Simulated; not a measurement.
# Pr3Au3Gd3, r2SCAN: a self-consistent calculation at fixed positions

Program: an electronic-structure code (development build), plane waves with its own PAW datasets. The cell is a known structure type with other elements put in, then strained and with its atoms displaced. It was generated, and needn't be a real material.

## Input

Lengths are in Å, energies in eV and positions fractional. Keys for the starting density, mixing and convergence are left out.

```yaml
crystal:
  lattice:
    - [3.882402, 7.11729, -0.035385]
    - [-3.964843, 7.164888, -0.07119]
    - [0.019539, -0.033577, 4.519672]
  atoms:
    - { symbol: Pr, position: [0.744241, 0.255848, 0.503271] }
    - { symbol: Pr, position: [0.259547, 0.985998, 0.486696] }
    - { symbol: Pr, position: [0.990862, 0.761879, 0.501197] }
    - { symbol: Au, position: [0.99999, 0.988405, 0.003202] }
    - { symbol: Au, position: [0.325459, 0.340746, 0.509485] }
    - { symbol: Au, position: [0.675023, 0.663444, 0.500373] }
    - { symbol: Gd, position: [0.399738, 0.588784, 0.013258] }
    - { symbol: Gd, position: [0.577257, 0.007262, 0.0019] }
    - { symbol: Gd, position: [0.003588, 0.414308, 0.993395] }
kpoints:
  mp_grid: { grid: [3, 3, 4], shift: [0.0, 0.0, 0.0] }
magnetization:
  spin_polarized: false
scf:
  occupations: { method: fermi_dirac }
  lower_state_search: standard
hamiltonian:
  pseudopotentials: { kind: paw }
  xc: r2scan
basis:
  ecutwfc: 500
```

## Result

- Free energy: -88352.5702 eV per cell, -9816.9522 eV per atom (its zero depends on the PAW datasets)
- Energy extrapolated to zero smearing: -88351.9732 eV per cell
- Valence electrons: 150
- k-points at the start of the run: 19
- Spin: not polarised

Electrons near each atom are the smooth valence density's integral over a sphere (radii in Å: Pr 1.40, Au 1.40, Gd 1.40). The spheres may overlap, only waves up to 11 Å⁻¹ are summed, and the values aren't ionic charges.

| Atom | Electrons |
|---|---|
| Pr 1 | 10.48 |
| Pr 2 | 10.48 |
| Pr 3 | 10.51 |
| Au 4 | 18.03 |
| Au 5 | 17.91 |
| Au 6 | 17.91 |
| Gd 7 | 15.81 |
| Gd 8 | 15.79 |
| Gd 9 | 15.78 |

Long-wave Fourier components of the smooth valence density, as its integral over the cell times exp(-iG·r), in electrons:

| h k l | d, Å | Re | Im |
|---|---|---|---|
| 1 1 0 | 7.140 | -0.89 | 2.90 |
| 0 1 0 | 6.911 | -1.10 | 1.98 |
| 1 0 0 | 6.843 | 0.28 | -1.65 |
| 0 0 1 | 4.519 | -0.09 | -0.57 |
| 1 2 0 | 4.091 | 20.3 | 10.9 |
| 2 1 0 | 4.049 | 20.5 | -9.06 |
| 1 -1 0 | 3.923 | 17.4 | 7.72 |
| 1 1 -1 | 3.844 | 12.4 | 3.81 |
| 0 1 -1 | 3.808 | 10.6 | 0.87 |
| 1 1 1 | 3.793 | 10.5 | -0.10 |
| 1 0 1 | 3.772 | 10.8 | -1.38 |
| 1 0 -1 | 3.770 | 12.0 | -3.15 |
| 0 1 1 | 3.757 | 13.9 | -1.27 |
| 2 2 0 | 3.570 | 17.7 | 3.74 |

This state isn't known to be the ground state.
